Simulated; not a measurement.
# Zn2P2Ca, a composed functional: a self-consistent calculation at fixed positions

Program: an electronic-structure code (development build), plane waves with its own PAW datasets. The cell is strained, with displaced atoms. It was generated, and needn't be a real material.

## Input

Lengths are in Å, energies in eV and positions fractional. Keys for the starting density, mixing and convergence are left out.

```yaml
crystal:
  lattice:
    - [2.024457, 3.530553, 0.022737]
    - [-2.094361, 3.570913, 0.046784]
    - [-0.040709, 0.06795, 6.850923]
  atoms:
    - { symbol: Zn, position: [0.286585, 0.394489, 0.614364] }
    - { symbol: Zn, position: [0.735302, 0.660796, 0.362547] }
    - { symbol: P, position: [0.387406, 0.287514, 0.25078] }
    - { symbol: P, position: [0.613399, 0.678079, 0.745279] }
    - { symbol: Ca, position: [0.999667, 0.980002, 0.980289] }
kpoints:
  mp_grid: { grid: [3, 3, 2], shift: [0, 0, 0] }
magnetization:
  spin_polarized: false
scf:
  occupations: { method: fermi_dirac, width: 0.0779 }
hamiltonian:
  pseudopotentials: { kind: paw }
  xc: { preset: r2scan0, exx: 0.277 }
basis:
  ecutwfc: 500
```

## Result

The hybrid ran on the mesh above. Its free energy and density were then corrected to a 5×5×3 mesh, by adding the change that an r2SCAN run showed between the two meshes.

- Free energy: -9991.3195 eV per cell, -1998.2639 eV per atom (its zero depends on the PAW datasets)
- Valence electrons: 44
- k-points at the start of the run: 10
- Spin: not polarised

Electrons near each atom are the smooth valence density's integral over a sphere (radii in Å: Zn 1.40, P 1.39, Ca 1.40). The spheres may overlap, only waves up to 11 Å⁻¹ are summed, and the values aren't ionic charges.

| Atom | Electrons |
|---|---|
| Zn 1 | 11.28 |
| Zn 2 | 11.28 |
| P 3 | 4.62 |
| P 4 | 4.63 |
| Ca 5 | 8.43 |

Long-wave Fourier components of the smooth valence density, as its integral over the cell times exp(-iG·r), in electrons:

| h k l | d, Å | Re | Im |
|---|---|---|---|
| 0 0 1 | 6.850 | -7.06 | -0.06 |
| 0 1 0 | 3.593 | -7.54 | 2.73 |
| 1 1 0 | 3.550 | -6.61 | 3.32 |
| 1 0 0 | 3.532 | -0.41 | 0.22 |
| 0 0 2 | 3.425 | 1.03 | 1.39 |
| 0 1 1 | 3.208 | 19.1 | -0.78 |
| 1 1 1 | 3.177 | 7.54 | 2.25 |
| 0 1 -1 | 3.156 | 8.68 | 0.63 |
| 1 0 -1 | 3.140 | -1.72 | 0.71 |
| 1 0 1 | 3.139 | 17.2 | 0.76 |
| 1 1 -1 | 3.127 | 18.3 | -5.66 |
| 0 1 2 | 2.504 | -5.98 | 2.17 |
| 1 1 2 | 2.489 | 16.9 | 0.64 |
| 1 0 -2 | 2.459 | 20.5 | -4.31 |

This state isn't known to be the ground state.
